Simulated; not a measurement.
# Tl2Se6Si2, r2SCAN: a self-consistent calculation at fixed positions

Program: an electronic-structure code (development build), plane waves with its own PAW datasets. The cell is a known structure type with other elements put in, at an estimated volume. It was generated, and needn't be a real material.

## Input

Lengths are in Å, energies in eV and positions fractional. Keys for the starting density, mixing and convergence are left out.

```yaml
crystal:
  lattice:
    - [6.697042, 0.0, 0.0]
    - [-3.348521, 5.799812, 0.0]
    - [0.0, -3.866538, 7.039351]
  atoms:
    - { symbol: Tl, position: [0.16788, 0.33576, 0.50364] }
    - { symbol: Tl, position: [0.83212, 0.66424, 0.49636] }
    - { symbol: Se, position: [0.41104, 0.15724, 0.24522] }
    - { symbol: Se, position: [0.08798, 0.49902, 0.24522] }
    - { symbol: Se, position: [0.7462, 0.83418, 0.24522] }
    - { symbol: Se, position: [0.58896, 0.84276, 0.75478] }
    - { symbol: Se, position: [0.91202, 0.50098, 0.75478] }
    - { symbol: Se, position: [0.2538, 0.16582, 0.75478] }
    - { symbol: Si, position: [0.44516, 0.89032, 0.33548] }
    - { symbol: Si, position: [0.55484, 0.10968, 0.66452] }
kpoints:
  mp_grid: { grid: [3, 4, 3], shift: [0.0, 0.0, 0.0] }
magnetization:
  spin_polarized: false
scf:
  occupations: { method: cold, width: 0.0171 }
  lower_state_search: "off"
hamiltonian:
  pseudopotentials: { kind: paw }
  xc: r2scan
basis:
  ecutwfc: 500
```

## Result

- Free energy: -57067.6906 eV per cell, -5706.7691 eV per atom (its zero depends on the PAW datasets)
- Energy extrapolated to zero smearing: -57067.6906 eV per cell
- Valence electrons: 130
- k-points at the start of the run: 19
- Spin: not polarised

Electrons near each atom are the smooth valence density's integral over a sphere (radii in Å: Tl 1.40, Se 1.40, Si 1.40). The spheres may overlap, only waves up to 11 Å⁻¹ are summed, and the values aren't ionic charges.

| Atom | Electrons |
|---|---|
| Tl 1 | 11.16 |
| Tl 2 | 11.16 |
| Se 3 | 15.01 |
| Se 4 | 15.01 |
| Se 5 | 15.00 |
| Se 6 | 15.01 |
| Se 7 | 15.01 |
| Se 8 | 15.00 |
| Si 9 | 3.66 |
| Si 10 | 3.66 |

Long-wave Fourier components of the smooth valence density, as its integral over the cell times exp(-iG·r), in electrons:

| h k l | d, Å | Re | Im |
|---|---|---|---|
| 0 0 1 | 7.039 | -23.0 | 0.00 |
| 1 0 0 | 5.593 | 4.73 | 0.00 |
| 1 -1 0 | 5.593 | 4.73 | 0.00 |
| 0 1 -1 | 5.593 | 4.73 | 0.00 |
| 0 1 0 | 5.083 | -4.97 | 0.00 |
| 1 0 -1 | 5.083 | -4.97 | 0.00 |
| 1 -1 1 | 5.083 | -4.97 | 0.00 |
| 0 1 -2 | 3.904 | -8.78 | 0.00 |
| 1 0 1 | 3.904 | -8.78 | 0.00 |
| 1 -1 -1 | 3.904 | -8.78 | 0.00 |
| 0 0 2 | 3.520 | -56.6 | 0.00 |
| 1 0 -2 | 3.414 | 9.14 | 0.00 |
| 1 -1 2 | 3.414 | 9.14 | 0.00 |
| 0 1 1 | 3.414 | 9.14 | 0.00 |

This state isn't known to be the ground state.
